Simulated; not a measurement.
# F6CsBr, r2SCAN: a self-consistent calculation at fixed positions

Program: an electronic-structure code (development build), plane waves with its own PAW datasets. The cell is disordered. It was generated, and needn't be a real material.

## Input

Lengths are in Å, energies in eV and positions fractional. Keys for the starting density, mixing and convergence are left out.

```yaml
crystal:
  lattice:
    - [5.354739, 0.766545, -0.568846]
    - [0.409165, 5.115105, -0.429004]
    - [0.384636, 0.347718, 5.308661]
  atoms:
    - { symbol: F, position: [0.303671, 0.402482, 0.813308] }
    - { symbol: F, position: [0.33348, 0.527583, 0.477725] }
    - { symbol: F, position: [0.161601, 0.285041, 0.331028] }
    - { symbol: F, position: [0.032258, 0.067694, 0.104164] }
    - { symbol: F, position: [0.169093, 0.684141, 0.117271] }
    - { symbol: F, position: [0.495473, 0.727037, 0.154475] }
    - { symbol: Cs, position: [0.780859, 0.795646, 0.660383] }
    - { symbol: Br, position: [0.558687, 0.266762, 0.163476] }
kpoints:
  mp_grid: { grid: [4, 4, 4], shift: [0.0, 0.5, 0.5] }
magnetization:
  spin_polarized: false
scf:
  occupations: { method: gaussian, width: 0.0255 }
  lower_state_search: "off"
hamiltonian:
  pseudopotentials: { kind: paw }
  xc: r2scan
basis:
  ecutwfc: 500
```

## Result

- Free energy: -13321.3758 eV per cell, -1665.1720 eV per atom (its zero depends on the PAW datasets)
- Energy extrapolated to zero smearing: -13321.3732 eV per cell
- Valence electrons: 58
- k-points at the start of the run: 32
- Spin: not polarised

Electrons near each atom are the smooth valence density's integral over a sphere (radii in Å: F 0.96, Cs 1.40, Br 1.40). The spheres may overlap, only waves up to 11 Å⁻¹ are summed, and the values aren't ionic charges.

| Atom | Electrons |
|---|---|
| F 1 | 6.49 |
| F 2 | 6.50 |
| F 3 | 6.46 |
| F 4 | 6.45 |
| F 5 | 6.48 |
| F 6 | 6.52 |
| Cs 7 | 6.68 |
| Br 8 | 5.64 |

Long-wave Fourier components of the smooth valence density, as its integral over the cell times exp(-iG·r), in electrons:

| h k l | d, Å | Re | Im |
|---|---|---|---|
| 0 0 1 | 5.332 | 5.96 | -13.3 |
| 1 0 0 | 5.296 | -2.50 | -16.6 |
| 0 1 0 | 5.015 | -9.44 | 1.55 |
| 1 1 0 | 4.140 | 3.71 | 9.68 |
| 1 0 -1 | 3.799 | 8.43 | -0.06 |
| 1 0 1 | 3.718 | -4.68 | -2.12 |
| 0 1 -1 | 3.666 | 6.77 | 4.04 |
| 0 1 1 | 3.640 | 4.53 | -0.38 |
| 1 1 -1 | 3.307 | 16.2 | 3.87 |
| 1 -1 0 | 3.288 | 13.6 | 16.0 |
| 1 1 1 | 3.235 | -1.25 | -9.99 |
| 1 -1 -1 | 2.810 | -6.60 | -6.36 |
| 1 -1 1 | 2.788 | 0.34 | -0.02 |
| 0 0 2 | 2.666 | -3.23 | -8.87 |

This state isn't known to be the ground state.
